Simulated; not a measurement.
# O6TlNb2, a composed functional: a self-consistent calculation at fixed positions

Program: an electronic-structure code (development build), plane waves with its own PAW datasets. The cell is a known structure type with other elements put in, at an estimated volume. It was generated, and needn't be a real material.

## Input

Lengths are in Å, energies in eV and positions fractional. Keys for the starting density, mixing and convergence are left out.

```yaml
crystal:
  lattice:
    - [0.0, 3.736165, 0.0]
    - [4.896432, -1.868083, 0.0]
    - [2.558648, 0.0, -6.478909]
  atoms:
    - { symbol: O, position: [0.995, 0.94, 0.716] }
    - { symbol: O, position: [0.055, 0.06, 0.284] }
    - { symbol: O, position: [0.703, 0.384, 0.432] }
    - { symbol: O, position: [0.319, 0.616, 0.568] }
    - { symbol: O, position: [0.703, 0.304, 0.891] }
    - { symbol: O, position: [0.399, 0.696, 0.109] }
    - { symbol: Tl, position: [0.0, 0.0, 0.0] }
    - { symbol: Nb, position: [0.826, 0.618, 0.653] }
    - { symbol: Nb, position: [0.208, 0.382, 0.347] }
kpoints:
  mp_grid: { grid: [5, 4, 3], shift: [0.5, 0.0, 0.0] }
magnetization:
  spin_polarized: false
scf:
  occupations: { method: fermi_dirac }
  lower_state_search: "off"
hamiltonian:
  pseudopotentials: { kind: paw }
  xc: { exchange: { rpbe: 0.17, slater: 0.83 }, correlation: pbe }
basis:
  ecutwfc: 420
```

## Result

- Free energy: -23279.2124 eV per cell, -2586.5792 eV per atom (its zero depends on the PAW datasets)
- Energy extrapolated to zero smearing: -23279.1675 eV per cell
- Valence electrons: 75
- k-points at the start of the run: 31
- Spin: not polarised

Electrons near each atom are the smooth valence density's integral over a sphere (radii in Å: O 0.95, Tl 1.40, Nb 1.40). The spheres may overlap, only waves up to 11 Å⁻¹ are summed, and the values aren't ionic charges.

| Atom | Electrons |
|---|---|
| O 1 | 5.74 |
| O 2 | 5.74 |
| O 3 | 5.77 |
| O 4 | 5.77 |
| O 5 | 5.70 |
| O 6 | 5.70 |
| Tl 7 | 11.52 |
| Nb 8 | 12.53 |
| Nb 9 | 12.53 |

Long-wave Fourier components of the smooth valence density, as its integral over the cell times exp(-iG·r), in electrons:

| h k l | d, Å | Re | Im |
|---|---|---|---|
| 0 0 1 | 6.479 | -5.32 | 0.00 |
| 0 1 1 | 4.606 | 9.05 | 0.00 |
| 0 1 0 | 4.554 | -5.71 | 0.00 |
| 1 -1 0 | 3.457 | 13.9 | -0.12 |
| 1 0 0 | 3.457 | 13.9 | -0.12 |
| 0 1 2 | 3.267 | 22.0 | 0.00 |
| 1 -1 -1 | 3.243 | -12.0 | 4.43 |
| 1 0 1 | 3.243 | -12.0 | 4.43 |
| 0 0 2 | 3.240 | 1.93 | 0.00 |
| 0 1 -1 | 3.212 | 23.6 | 0.00 |
| 1 0 -1 | 2.887 | 13.6 | -0.95 |
| 1 -1 1 | 2.887 | 13.6 | -0.95 |
| 1 -1 -2 | 2.547 | -6.63 | 2.86 |
| 1 0 2 | 2.547 | -6.63 | 2.86 |

This state isn't known to be the ground state.
